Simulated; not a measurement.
# Sm2O2Cl2, a composed functional: a self-consistent calculation at fixed positions

Program: an electronic-structure code (development build), plane waves with its own PAW datasets. The cell matches entry 9009181 of the Crystallography Open Database, at 0.975 times its volume per atom.

## Input

Lengths are in Å, energies in eV and positions fractional. Keys for the starting density, mixing and convergence are left out.

```yaml
crystal:
  lattice:
    - [3.948445, 0.0, 0.0]
    - [0.0, 3.948445, 0.0]
    - [0.0, 0.0, 6.664364]
  atoms:
    - { symbol: Sm, position: [0.0, 0.5, 0.17], spin: 5.0 }
    - { symbol: Sm, position: [0.5, 0.0, 0.83], spin: 5.0 }
    - { symbol: O, position: [0.0, 0.0, 0.0], spin: 0.0 }
    - { symbol: O, position: [0.5, 0.5, 0.0], spin: 0.0 }
    - { symbol: Cl, position: [0.0, 0.5, 0.63], spin: 0.0 }
    - { symbol: Cl, position: [0.5, 0.0, 0.37], spin: 0.0 }
kpoints:
  mp_grid: { grid: [5, 5, 3], shift: [0, 0, 0] }
magnetization:
  spin_polarized: true
scf:
  occupations: { method: fermi_dirac }
hamiltonian:
  pseudopotentials: { kind: paw }
  xc:
    exchange: pbe
    correlation: pbe
    exx: [{ coeff: 0.376, omega: 1.049 }, { coeff: 0.041 }]
basis:
  ecutwfc: 420
```

## Result

- Free energy: -19801.3915 eV per cell, -3300.2319 eV per atom (its zero depends on the PAW datasets)
- Energy extrapolated to zero smearing: -19801.3915 eV per cell
- Valence electrons: 58
- k-points at the start of the run: 12
- Spin: collinear
- Total spin moment of the cell: about 10.0 μB

Electrons near each atom are the smooth valence density's integral over a sphere (radii in Å: Sm 1.40, O 0.95, Cl 1.28). The spheres may overlap, only waves up to 11 Å⁻¹ are summed, and the values aren't ionic charges. The spin moments are the program's own, from other spheres that don't overlap.

| Atom | Electrons | Spin moment, μB |
|---|---|---|
| Sm 1 | 13.67 | 4.89 |
| Sm 2 | 13.67 | 4.89 |
| O 3 | 5.80 | -0.04 |
| O 4 | 5.80 | -0.04 |
| Cl 5 | 6.28 | -0.01 |
| Cl 6 | 6.28 | -0.01 |

Long-wave Fourier components of the smooth valence density, as its integral over the cell times exp(-iG·r), in electrons:

| h k l | d, Å | Re | Im |
|---|---|---|---|
| 0 0 1 | 6.664 | 16.3 | 0.00 |
| 0 1 1 | 3.397 | 0.00 | 10.7 |
| 0 1 -1 | 3.397 | 0.00 | -10.7 |
| 1 0 1 | 3.397 | 0.00 | -10.7 |
| 1 0 -1 | 3.397 | 0.00 | 10.7 |
| 0 0 2 | 3.332 | -0.81 | 0.00 |
| 1 1 0 | 2.792 | -13.6 | -0.01 |
| 1 -1 0 | 2.792 | -13.6 | 0.01 |
| 1 1 1 | 2.575 | 4.93 | -0.01 |
| 1 1 -1 | 2.575 | 4.93 | -0.01 |
| 1 -1 1 | 2.575 | 4.93 | 0.01 |
| 1 -1 -1 | 2.575 | 4.93 | 0.01 |
| 0 1 2 | 2.546 | -0.02 | 17.5 |
| 0 1 -2 | 2.546 | 0.02 | -17.5 |

This state isn't known to be the ground state. An open f shell has many self-consistent states, and a run often ends in a higher one.
